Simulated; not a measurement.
# Mo2Br8O2, PBE +U: a self-consistent calculation at fixed positions

Program: an electronic-structure code (development build), plane waves with its own PAW datasets. The cell is a known structure type with other elements put in, at an estimated volume. It was generated, and needn't be a real material.

## Input

Lengths are in Å, energies in eV and positions fractional. Keys for the starting density, mixing and convergence are left out.

```yaml
crystal:
  lattice:
    - [6.467648, 0.0, 0.0]
    - [-0.102305, 7.236167, 0.0]
    - [-2.275861, -1.87691, 6.956176]
  atoms:
    - { symbol: Mo, position: [0.078, 0.269, 0.214] }
    - { symbol: Mo, position: [0.922, 0.731, 0.786] }
    - { symbol: Br, position: [0.372, 0.272, 0.515] }
    - { symbol: Br, position: [0.628, 0.728, 0.485] }
    - { symbol: Br, position: [0.826, 0.116, 0.331] }
    - { symbol: Br, position: [0.174, 0.884, 0.669] }
    - { symbol: O, position: [0.006, 0.516, 0.283] }
    - { symbol: O, position: [0.994, 0.484, 0.717] }
    - { symbol: Br, position: [0.808, 0.139, 0.887] }
    - { symbol: Br, position: [0.192, 0.861, 0.113] }
    - { symbol: Br, position: [0.336, 0.314, 0.065] }
    - { symbol: Br, position: [0.664, 0.686, 0.935] }
kpoints:
  mp_grid: { grid: [3, 3, 3], shift: [0.0, 0.0, 0.5] }
magnetization:
  spin_polarized: false
scf:
  occupations: { method: fermi_dirac }
  lower_state_search: "off"
hamiltonian:
  pseudopotentials: { kind: paw }
  xc: pbe
  hubbard:
    projectors: all-electron-ortho-atomic
    sites: [{ species: Mo, l: d, u_eff: 1.87 }]
basis:
  ecutwfc: 420
```

## Result

- Free energy: -33310.9645 eV per cell, -2775.9137 eV per atom (its zero depends on the PAW datasets)
- Energy extrapolated to zero smearing: -33310.9549 eV per cell
- Valence electrons: 96
- k-points at the start of the run: 14
- Spin: not polarised

Electrons near each atom are the smooth valence density's integral over a sphere (radii in Å: Mo 1.40, Br 1.40, O 0.95). The spheres may overlap, only waves up to 11 Å⁻¹ are summed, and the values aren't ionic charges.

| Atom | Electrons |
|---|---|
| Mo 1 | 12.86 |
| Mo 2 | 12.86 |
| Br 3 | 6.05 |
| Br 4 | 6.05 |
| Br 5 | 6.06 |
| Br 6 | 6.06 |
| O 7 | 5.48 |
| O 8 | 5.48 |
| Br 9 | 6.10 |
| Br 10 | 6.10 |
| Br 11 | 6.12 |
| Br 12 | 6.12 |

Eigenvalues of the Hubbard occupation matrices (for one spin):

- Mo 1 4d: 0.43 0.44 0.45 0.45 0.52
- Mo 2 4d: 0.43 0.44 0.45 0.45 0.52

Long-wave Fourier components of the smooth valence density, as its integral over the cell times exp(-iG·r), in electrons:

| h k l | d, Å | Re | Im |
|---|---|---|---|
| 0 1 0 | 6.986 | -4.06 | 0.00 |
| 0 0 1 | 6.956 | 5.26 | 0.00 |
| 1 0 0 | 6.139 | 27.5 | 0.00 |
| 0 1 -1 | 5.732 | 25.5 | 0.00 |
| 1 0 -1 | 5.548 | 16.9 | 0.00 |
| 1 -1 0 | 4.845 | 7.50 | 0.00 |
| 1 1 -1 | 4.629 | 14.4 | 0.00 |
| 1 1 0 | 4.409 | -15.7 | 0.00 |
| 0 1 1 | 4.391 | -20.9 | 0.00 |
| 1 -1 -1 | 4.107 | -17.0 | 0.00 |
| 1 0 1 | 4.019 | -5.99 | 0.00 |
| 1 -1 1 | 3.856 | 20.7 | 0.00 |
| 1 0 -2 | 3.541 | -10.3 | 0.00 |
| 0 2 -1 | 3.510 | -7.10 | 0.00 |

This state isn't known to be the ground state.
